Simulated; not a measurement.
# Co2TbB2, PBE with spin-orbit coupling: a self-consistent calculation at fixed positions

Program: an electronic-structure code (development build), plane waves with its own PAW datasets. The cell matches entry 1511007 of the Crystallography Open Database, at 0.986 times its volume per atom.

## Input

Lengths are in Å, energies in eV and positions fractional. Keys for the starting density, mixing and convergence are left out.

```yaml
crystal:
  lattice:
    - [0.0, 3.540068, 0.0]
    - [3.540068, 0.0, 0.0]
    - [1.770034, 1.770034, -4.687082]
  atoms:
    - { symbol: Co, position: [0.75, 0.25, 0.5], spin: 3, spin_axis: [0.33311, 0.33311, -0.88208] }
    - { symbol: Co, position: [0.25, 0.75, 0.5], spin: 3, spin_axis: [0.33311, 0.33311, -0.88208] }
    - { symbol: Tb, position: [0.0, 0.0, 0.0], spin: 6, spin_axis: [0.33311, 0.33311, -0.88208] }
    - { symbol: B, position: [0.375, 0.375, 0.25] }
    - { symbol: B, position: [0.625, 0.625, 0.75] }
kpoints:
  mp_grid: { grid: [5, 5, 4], shift: [0.5, 0.5, 0.0] }
magnetization:
  noncollinear: true
  spin_orbit: true
scf:
  occupations: { method: fermi_dirac, width: 0.0205 }
hamiltonian:
  pseudopotentials: { kind: paw_fr }
  xc: pbe
basis:
  ecutwfc: 420
```

## Result

- Free energy: -20521.8294 eV per cell, -4104.3659 eV per atom (its zero depends on the PAW datasets)
- Energy extrapolated to zero smearing: -20521.8238 eV per cell
- Valence electrons: 59
- k-points at the start of the run: 33
- Spin: spinor wavefunctions
- Total spin moment of the cell: about (2.8, 2.8, -4.6) μB

Electrons near each atom are the smooth valence density's integral over a sphere (radii in Å: Co 1.39, Tb 1.40, B 1.15). The spheres may overlap, only waves up to 11 Å⁻¹ are summed, and the values aren't ionic charges. The spin moments are the program's own, under a smooth weight round each atom that overlaps its neighbours', so an atom can show some of a neighbour's spin and they needn't add up to the total.

| Atom | Electrons | Spin moment (x, y, z), μB |
|---|---|---|
| Co 1 | 17.26 | 0.03, 0.03, -0.04 |
| Co 2 | 17.26 | 0.03, 0.03, -0.04 |
| Tb 3 | 16.84 | 2.67, 2.67, -4.32 |
| B 4 | 2.85 | 0.01, 0.01, -0.01 |
| B 5 | 2.85 | 0.01, 0.01, -0.01 |

Long-wave Fourier components of the smooth valence density, as its integral over the cell times exp(-iG·r), in electrons:

| h k l | d, Å | Re | Im |
|---|---|---|---|
| 0 0 1 | 4.687 | -14.8 | 0.00 |
| 0 1 0 | 3.312 | 10.1 | 0.00 |
| 0 1 1 | 3.312 | 10.1 | 0.00 |
| 1 0 0 | 3.312 | 10.1 | 0.00 |
| 1 0 1 | 3.312 | 10.1 | 0.00 |
| 1 1 1 | 2.503 | -10.9 | 0.00 |
| 1 -1 0 | 2.503 | -10.9 | 0.00 |
| 0 0 2 | 2.344 | 28.9 | 0.00 |
| 0 1 2 | 2.343 | 10.3 | 0.00 |
| 0 1 -1 | 2.343 | 10.3 | 0.00 |
| 1 0 2 | 2.343 | 10.3 | 0.00 |
| 1 0 -1 | 2.343 | 10.3 | 0.00 |
| 1 1 0 | 2.208 | 29.2 | 0.00 |
| 1 1 2 | 2.208 | 29.2 | 0.00 |

This state isn't known to be the ground state. An open f shell has many self-consistent states, and a run often ends in a higher one.
